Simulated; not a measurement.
# LaP, a composed functional: a self-consistent calculation at fixed positions

Program: an electronic-structure code (development build), plane waves with its own PAW datasets. The cell is a known structure type with other elements put in, then strained and with its atoms displaced. It was generated, and needn't be a real material.

## Input

Lengths are in Å, energies in eV and positions fractional. Keys for the starting density, mixing and convergence are left out.

```yaml
crystal:
  lattice:
    - [-0.005785, 2.857322, 2.859048]
    - [2.959596, -0.089036, 2.942298]
    - [2.908285, 2.889261, -0.037724]
  atoms:
    - { symbol: La, position: [0.925558, 0.039566, 0.119544] }
    - { symbol: P, position: [0.496319, 0.509493, 0.481655] }
kpoints:
  mp_grid: { grid: [5, 5, 5], shift: [0.0, 0.0, 0.0] }
magnetization:
  spin_polarized: false
scf:
  occupations: { method: cold, width: 0.1556 }
  lower_state_search: "off"
hamiltonian:
  pseudopotentials: { kind: paw }
  xc:
    exchange: { pbe: { weight: 1.0, kappa: 0.493, mu: 0.196 } }
    correlation: pbe
basis:
  ecutwfc: 420
```

## Result

- Free energy: -6967.9879 eV per cell, -3483.9939 eV per atom (its zero depends on the PAW datasets)
- Energy extrapolated to zero smearing: -6967.9879 eV per cell
- Valence electrons: 16
- k-points at the start of the run: 63
- Spin: not polarised

Electrons near each atom are the smooth valence density's integral over a sphere (radii in Å: La 1.40, P 1.39). The spheres may overlap, only waves up to 11 Å⁻¹ are summed, and the values aren't ionic charges.

| Atom | Electrons |
|---|---|
| La 1 | 8.39 |
| P 2 | 4.76 |

Long-wave Fourier components of the smooth valence density, as its integral over the cell times exp(-iG·r), in electrons:

| h k l | d, Å | Re | Im |
|---|---|---|---|
| 0 1 0 | 3.463 | 2.40 | -1.09 |
| 0 0 1 | 3.384 | 1.19 | -3.64 |
| 1 0 0 | 3.334 | 1.95 | 2.11 |
| 1 1 1 | 3.325 | 1.80 | -2.61 |
| 0 1 1 | 2.936 | 3.84 | -3.04 |
| 1 1 0 | 2.917 | 5.53 | 0.75 |
| 1 0 1 | 2.916 | 5.43 | -0.79 |
| 0 1 -1 | 2.106 | 1.96 | 0.75 |
| 1 -1 0 | 2.089 | 1.63 | 1.09 |
| 1 2 1 | 2.085 | 1.55 | -1.12 |
| 1 0 -1 | 2.054 | 0.90 | 1.41 |
| 1 1 2 | 2.049 | 0.79 | -1.39 |
| 2 1 1 | 2.021 | 1.80 | -0.06 |
| 0 2 1 | 1.792 | 0.32 | -0.91 |

This state isn't known to be the ground state.
